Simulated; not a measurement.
# Br8Pa2, a composed functional: a self-consistent calculation at fixed positions

Program: an electronic-structure code (development build), plane waves with its own PAW datasets. The cell is disordered. It was generated, and needn't be a real material.

## Input

Lengths are in Å, energies in eV and positions fractional. Keys for the starting density, mixing and convergence are left out.

```yaml
crystal:
  lattice:
    - [5.786811, -0.140021, 0.667653]
    - [-0.244186, 8.537396, -0.094425]
    - [0.495292, 0.735326, 6.377807]
  atoms:
    - { symbol: Br, position: [0.261838, 0.068215, 0.285204] }
    - { symbol: Br, position: [0.178992, 0.10768, 0.849875] }
    - { symbol: Br, position: [0.990647, 0.302161, 0.532549] }
    - { symbol: Br, position: [0.062345, 0.382277, 0.073339] }
    - { symbol: Br, position: [0.538081, 0.325681, 0.404853] }
    - { symbol: Br, position: [0.626483, 0.000849, 0.652277] }
    - { symbol: Br, position: [0.090256, 0.81147, 0.673961] }
    - { symbol: Br, position: [0.655728, 0.218537, 0.96788] }
    - { symbol: Pa, position: [0.806781, 0.826084, 0.193948] }
    - { symbol: Pa, position: [0.552577, 0.594416, 0.768914] }
kpoints:
  mp_grid: { grid: [3, 2, 3], shift: [0.5, 0.0, 0.0] }
magnetization:
  spin_polarized: false
scf:
  occupations: { method: fermi_dirac }
  lower_state_search: "off"
hamiltonian:
  pseudopotentials: { kind: paw }
  xc: { exchange: { slater: 0.56, rpbe: 0.44 }, correlation: lda }
basis:
  ecutwfc: 420
```

## Result

- Free energy: -49016.5118 eV per cell, -4901.6512 eV per atom (its zero depends on the PAW datasets)
- Energy extrapolated to zero smearing: -49016.0794 eV per cell
- Valence electrons: 82
- k-points at the start of the run: 10
- Spin: not polarised

Electrons near each atom are the smooth valence density's integral over a sphere (radii in Å: Br 1.40, Pa 1.40). The spheres may overlap, only waves up to 11 Å⁻¹ are summed, and the values aren't ionic charges.

| Atom | Electrons |
|---|---|
| Br 1 | 6.01 |
| Br 2 | 6.01 |
| Br 3 | 5.94 |
| Br 4 | 5.98 |
| Br 5 | 5.98 |
| Br 6 | 6.02 |
| Br 7 | 6.01 |
| Br 8 | 6.04 |
| Pa 9 | 9.51 |
| Pa 10 | 9.49 |

Long-wave Fourier components of the smooth valence density, as its integral over the cell times exp(-iG·r), in electrons:

| h k l | d, Å | Re | Im |
|---|---|---|---|
| 0 1 0 | 8.474 | 6.87 | -6.80 |
| 0 0 1 | 6.285 | 1.03 | 5.98 |
| 1 0 0 | 5.708 | -0.62 | 6.31 |
| 0 1 1 | 5.346 | -4.54 | -3.26 |
| 1 -1 0 | 4.906 | 10.8 | -2.67 |
| 0 1 -1 | 4.795 | 2.55 | 2.91 |
| 1 0 1 | 4.703 | 3.69 | -4.51 |
| 1 1 0 | 4.579 | -2.79 | -2.39 |
| 0 2 0 | 4.237 | -6.11 | 3.76 |
| 1 1 1 | 4.154 | 3.80 | 10.9 |
| 1 -1 1 | 4.072 | -0.84 | -0.38 |
| 1 0 -1 | 3.869 | 0.40 | 6.30 |
| 0 2 1 | 3.713 | 11.5 | -0.53 |
| 1 -1 -1 | 3.691 | 5.28 | 3.76 |

This state isn't known to be the ground state.
